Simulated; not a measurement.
# SnB2O6Mg, r2SCAN: a self-consistent calculation at fixed positions

Program: an electronic-structure code (development build), plane waves with its own PAW datasets. The cell is strained, with displaced atoms. It was generated, and needn't be a real material.

## Input

Lengths are in Å, energies in eV and positions fractional. Keys for the starting density, mixing and convergence are left out.

```yaml
crystal:
  lattice:
    - [2.467213, 4.180886, -0.086328]
    - [-2.42561, 4.156866, 0.067519]
    - [-2.602139, 1.366131, 5.122682]
  atoms:
    - { symbol: Sn, position: [0.499556, 0.000224, 0.500014] }
    - { symbol: B, position: [0.27457, 0.452018, 0.813878] }
    - { symbol: B, position: [0.729577, 0.541148, 0.189355] }
    - { symbol: O, position: [0.533541, 0.23673, 0.739265] }
    - { symbol: O, position: [0.231765, 0.786921, 0.739257] }
    - { symbol: O, position: [0.980501, 0.492265, 0.736099] }
    - { symbol: O, position: [0.478905, 0.753366, 0.268239] }
    - { symbol: O, position: [0.773163, 0.204267, 0.269113] }
    - { symbol: O, position: [0.021742, 0.499184, 0.263612] }
    - { symbol: Mg, position: [0.996972, 0.996843, 0.001162] }
kpoints:
  mp_grid: { grid: [5, 5, 4], shift: [0.0, 0.0, 0.0] }
magnetization:
  spin_polarized: false
scf:
  occupations: { method: fermi_dirac }
  lower_state_search: "off"
hamiltonian:
  pseudopotentials: { kind: paw }
  xc: r2scan
basis:
  ecutwfc: 500
```

## Result

- Free energy: -11695.7080 eV per cell, -1169.5708 eV per atom (its zero depends on the PAW datasets)
- Energy extrapolated to zero smearing: -11695.7080 eV per cell
- Valence electrons: 66
- k-points at the start of the run: 51
- Spin: not polarised

Electrons near each atom are the smooth valence density's integral over a sphere (radii in Å: Sn 1.40, B 1.15, O 0.95, Mg 1.40). The spheres may overlap, only waves up to 11 Å⁻¹ are summed, and the values aren't ionic charges.

| Atom | Electrons |
|---|---|
| Sn 1 | 12.09 |
| B 2 | 5.14 |
| B 3 | 5.25 |
| O 4 | 5.86 |
| O 5 | 5.88 |
| O 6 | 5.90 |
| O 7 | 5.86 |
| O 8 | 5.88 |
| O 9 | 5.93 |
| Mg 10 | 9.20 |

Long-wave Fourier components of the smooth valence density, as the integral over the cell of the density times exp(-iG·r), in electrons:

| h k l | d, Å | Re | Im |
|---|---|---|---|
| 0 0 1 | 5.041 | -3.97 | -0.02 |
| 0 1 1 | 4.100 | -1.02 | 0.20 |
| 1 1 0 | 4.023 | -0.95 | 0.20 |
| 1 0 0 | 4.017 | -0.80 | 0.44 |
| 1 0 -1 | 3.787 | 7.03 | 0.08 |
| 1 1 1 | 3.644 | 6.65 | 0.62 |
| 0 1 0 | 3.591 | 7.01 | -0.10 |
| 0 1 2 | 2.886 | 22.5 | 0.33 |
| 1 1 -1 | 2.806 | 22.2 | 0.41 |
| 1 0 1 | 2.743 | 21.7 | -0.23 |
| 1 0 -2 | 2.530 | -1.29 | 0.34 |
| 0 0 2 | 2.521 | -11.4 | 0.70 |
| 1 1 2 | 2.443 | -0.97 | 0.61 |
| 1 -1 -1 | 2.443 | 4.89 | 0.42 |

This state isn't known to be the ground state.
